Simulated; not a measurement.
# Eu3YbPd4Ge4, PBE: a self-consistent calculation at fixed positions

Program: an electronic-structure code (development build), plane waves with its own PAW datasets. The cell is a crystal's, with a point defect. It was generated, and needn't be a real material.

## Input

Lengths are in Å, energies in eV and positions fractional. Keys for the starting density, mixing and convergence are left out.

```yaml
crystal:
  lattice:
    - [6.161274, -0.090865, -0.04988]
    - [-0.090203, 5.92284, -0.01165]
    - [-2.519688, 0.023003, 6.949649]
  atoms:
    - { symbol: Eu, position: [0.299479, 0.147176, 0.120887], spin: 7.0 }
    - { symbol: Eu, position: [0.202997, 0.607857, 0.39888], spin: 7.0 }
    - { symbol: Yb, position: [0.669446, 0.848301, 0.885552], spin: 1.0 }
    - { symbol: Eu, position: [0.84312, 0.400255, 0.605848], spin: 7.0 }
    - { symbol: Pd, position: [0.930253, 0.112119, 0.277843], spin: 1.0 }
    - { symbol: Pd, position: [0.561761, 0.613002, 0.208828], spin: 1.0 }
    - { symbol: Pd, position: [0.095224, 0.916472, 0.68658], spin: 1.0 }
    - { symbol: Pd, position: [0.454974, 0.361782, 0.818934], spin: 1.0 }
    - { symbol: Ge, position: [0.293136, 0.09714, 0.528652] }
    - { symbol: Ge, position: [0.191051, 0.647679, 0.911425] }
    - { symbol: Ge, position: [0.691315, 0.858567, 0.441238] }
    - { symbol: Ge, position: [0.796808, 0.375607, 0.041461] }
kpoints:
  mp_grid: { grid: [3, 3, 3], shift: [0.5, 0.0, 0.0] }
magnetization:
  spin_polarized: true
scf:
  occupations: { method: fermi_dirac, width: 0.0916 }
  lower_state_search: "off"
hamiltonian:
  pseudopotentials: { kind: paw }
  xc: pbe
basis:
  ecutwfc: 420
```

## Result

- Free energy: -85172.9163 eV per cell, -7097.7430 eV per atom (its zero depends on the PAW datasets)
- Energy extrapolated to zero smearing: -85172.7375 eV per cell
- Valence electrons: 203
- k-points at the start of the run: 14
- Spin: collinear

Electrons near each atom are the smooth valence density's integral over a sphere (radii in Å: Eu 1.40, Yb 1.40, Pd 1.40, Ge 1.40). The spheres may overlap, only waves up to 11 Å⁻¹ are summed, and the values aren't ionic charges. The spin moments are the program's own, from other spheres that don't overlap.

| Atom | Electrons | Spin moment, μB |
|---|---|---|
| Eu 1 | 14.83 | 6.63 |
| Eu 2 | 14.86 | 6.69 |
| Yb 3 | 21.98 | -0.02 |
| Eu 4 | 14.81 | 6.65 |
| Pd 5 | 17.56 | 0.00 |
| Pd 6 | 17.60 | -0.01 |
| Pd 7 | 17.70 | 0.00 |
| Pd 8 | 17.57 | 0.00 |
| Ge 9 | 13.42 | -0.01 |
| Ge 10 | 13.22 | -0.01 |
| Ge 11 | 13.31 | 0.00 |
| Ge 12 | 13.46 | -0.01 |

Long-wave Fourier components of the smooth valence density, as its integral over the cell times exp(-iG·r), in electrons:

| h k l | d, Å | Re | Im |
|---|---|---|---|
| 0 0 1 | 6.929 | 4.15 | 3.65 |
| 0 1 0 | 5.921 | 3.54 | 6.16 |
| 1 0 0 | 5.773 | -4.84 | 2.59 |
| 1 0 -1 | 5.471 | -26.5 | 11.0 |
| 0 1 -1 | 4.511 | -5.98 | -3.26 |
| 0 1 1 | 4.492 | -21.1 | 0.92 |
| 1 -1 0 | 4.196 | 19.8 | 3.44 |
| 1 1 0 | 4.074 | 6.27 | -11.3 |
| 1 -1 -1 | 4.069 | -21.2 | 10.3 |
| 1 1 -1 | 3.970 | 19.8 | 9.00 |
| 1 0 1 | 3.828 | -15.3 | 8.71 |
| 1 0 -2 | 3.570 | 5.22 | 15.9 |
| 0 0 2 | 3.465 | -0.89 | 12.8 |
| 1 -1 1 | 3.247 | 27.2 | -3.27 |

This state isn't known to be the ground state.
